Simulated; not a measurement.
# Si2N6, PBE: a self-consistent calculation at fixed positions

Program: an electronic-structure code (development build), plane waves with its own PAW datasets. The cell is a known structure type with other elements put in, at an estimated volume. It was generated, and needn't be a real material.

## Input

Lengths are in Å, energies in eV and positions fractional. Keys for the starting density, mixing and convergence are left out.

```yaml
crystal:
  lattice:
    - [4.094933, 0.0, 0.0]
    - [0.0, 4.094933, 0.0]
    - [0.0, 0.0, 4.094933]
  atoms:
    - { symbol: Si, position: [0.0, 0.0, 0.0] }
    - { symbol: Si, position: [0.5, 0.5, 0.5] }
    - { symbol: "N", position: [0.25, 0.0, 0.5] }
    - { symbol: "N", position: [0.5, 0.75, 0.0] }
    - { symbol: "N", position: [0.75, 0.0, 0.5] }
    - { symbol: "N", position: [0.5, 0.25, 0.0] }
    - { symbol: "N", position: [0.0, 0.5, 0.75] }
    - { symbol: "N", position: [0.0, 0.5, 0.25] }
kpoints:
  mp_grid: { grid: [5, 5, 5], shift: [0.5, 0.5, 0.5] }
magnetization:
  spin_polarized: false
scf:
  occupations: { method: gaussian, width: 0.2125 }
  lower_state_search: "off"
hamiltonian:
  pseudopotentials: { kind: paw }
  xc: pbe
basis:
  ecutwfc: 420
```

## Result

- Free energy: -3555.7038 eV per cell, -444.4630 eV per atom (its zero depends on the PAW datasets)
- Energy extrapolated to zero smearing: -3555.6234 eV per cell
- Valence electrons: 38
- k-points at the start of the run: 10
- Spin: not polarised

Electrons near each atom are the smooth valence density's integral over a sphere (radii in Å: Si 1.40, N 1.02). The spheres may overlap, only waves up to 11 Å⁻¹ are summed, and the values aren't ionic charges.

| Atom | Electrons |
|---|---|
| Si 1 | 3.33 |
| Si 2 | 3.33 |
| N 3 | 4.50 |
| N 4 | 4.50 |
| N 5 | 4.50 |
| N 6 | 4.50 |
| N 7 | 4.50 |
| N 8 | 4.50 |

Long-wave Fourier components of the smooth valence density, as its integral over the cell times exp(-iG·r), in electrons:

| h k l | d, Å | Re | Im |
|---|---|---|---|
| 0 1 1 | 2.896 | -4.72 | 0.00 |
| 0 1 -1 | 2.896 | -4.72 | 0.00 |
| 1 0 1 | 2.896 | -4.72 | 0.00 |
| 1 0 -1 | 2.896 | -4.72 | 0.00 |
| 1 1 0 | 2.896 | -4.72 | 0.00 |
| 1 -1 0 | 2.896 | -4.72 | 0.00 |
| 0 0 2 | 2.047 | 3.85 | 0.00 |
| 0 2 0 | 2.047 | 3.85 | 0.00 |
| 2 0 0 | 2.047 | 3.85 | 0.00 |
| 0 1 2 | 1.831 | 6.69 | 0.00 |
| 0 1 -2 | 1.831 | 6.69 | 0.00 |
| 0 2 1 | 1.831 | -6.69 | 0.00 |
| 0 2 -1 | 1.831 | -6.69 | 0.00 |
| 1 0 2 | 1.831 | -6.69 | 0.00 |

This state isn't known to be the ground state.
